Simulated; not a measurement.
# GdB2Co3, a composed functional: a self-consistent calculation at fixed positions

Program: an electronic-structure code (development build), plane waves with its own PAW datasets. The cell is strained, with displaced atoms. It was generated, and needn't be a real material.

## Input

Lengths are in Å, energies in eV and positions fractional. Keys for the starting density, mixing and convergence are left out.

```yaml
crystal:
  lattice:
    - [2.501058, 4.327695, 0.052979]
    - [-2.55781, 4.36046, 0.008386]
    - [0.026708, 0.02122, 3.090821]
  atoms:
    - { symbol: Gd, position: [0.014781, 0.990296, 0.975346] }
    - { symbol: B, position: [0.357263, 0.321129, 0.987994] }
    - { symbol: B, position: [0.666909, 0.671604, 0.980747] }
    - { symbol: Co, position: [0.482312, 0.525418, 0.478759] }
    - { symbol: Co, position: [0.492718, 0.004724, 0.531089] }
    - { symbol: Co, position: [0.015207, 0.483825, 0.473724] }
kpoints:
  mp_grid: { grid: [4, 4, 6], shift: [0.5, 0.0, 0.5] }
magnetization:
  spin_polarized: false
scf:
  occupations: { method: fermi_dirac }
  lower_state_search: "off"
hamiltonian:
  pseudopotentials: { kind: paw }
  xc:
    exchange: { pbe: { weight: 1.0, kappa: 0.804, mu: 0.1823 } }
    correlation: lda
basis:
  ecutwfc: 420
```

## Result

- Free energy: -25096.0698 eV per cell, -4182.6783 eV per atom (its zero depends on the PAW datasets)
- Energy extrapolated to zero smearing: -25095.6655 eV per cell
- Valence electrons: 75
- k-points at the start of the run: 48
- Spin: not polarised

Electrons near each atom are the smooth valence density's integral over a sphere (radii in Å: Gd 1.40, B 1.15, Co 1.39). The spheres may overlap, only waves up to 11 Å⁻¹ are summed, and the values aren't ionic charges.

| Atom | Electrons |
|---|---|
| Gd 1 | 16.02 |
| B 2 | 2.99 |
| B 3 | 2.93 |
| Co 4 | 17.29 |
| Co 5 | 17.35 |
| Co 6 | 17.18 |

Long-wave Fourier components of the smooth valence density, as its integral over the cell times exp(-iG·r), in electrons:

| h k l | d, Å | Re | Im |
|---|---|---|---|
| 0 1 0 | 4.396 | -2.70 | 1.20 |
| 1 0 0 | 4.346 | -3.43 | -4.79 |
| 1 1 0 | 4.343 | -3.10 | -1.36 |
| 0 0 1 | 3.090 | -24.3 | 0.67 |
| 1 0 1 | 2.545 | 18.8 | 0.77 |
| 0 1 -1 | 2.538 | 19.2 | -6.78 |
| 1 1 1 | 2.535 | 19.1 | -0.03 |
| 1 -1 0 | 2.529 | -0.89 | 2.86 |
| 1 2 0 | 2.527 | -0.42 | 3.97 |
| 0 1 1 | 2.518 | 19.1 | 7.10 |
| 1 1 -1 | 2.501 | 18.9 | 1.20 |
| 2 1 0 | 2.499 | -0.72 | -0.35 |
| 1 0 -1 | 2.493 | 18.9 | 3.46 |
| 0 2 0 | 2.198 | 36.9 | -0.90 |

This state isn't known to be the ground state.
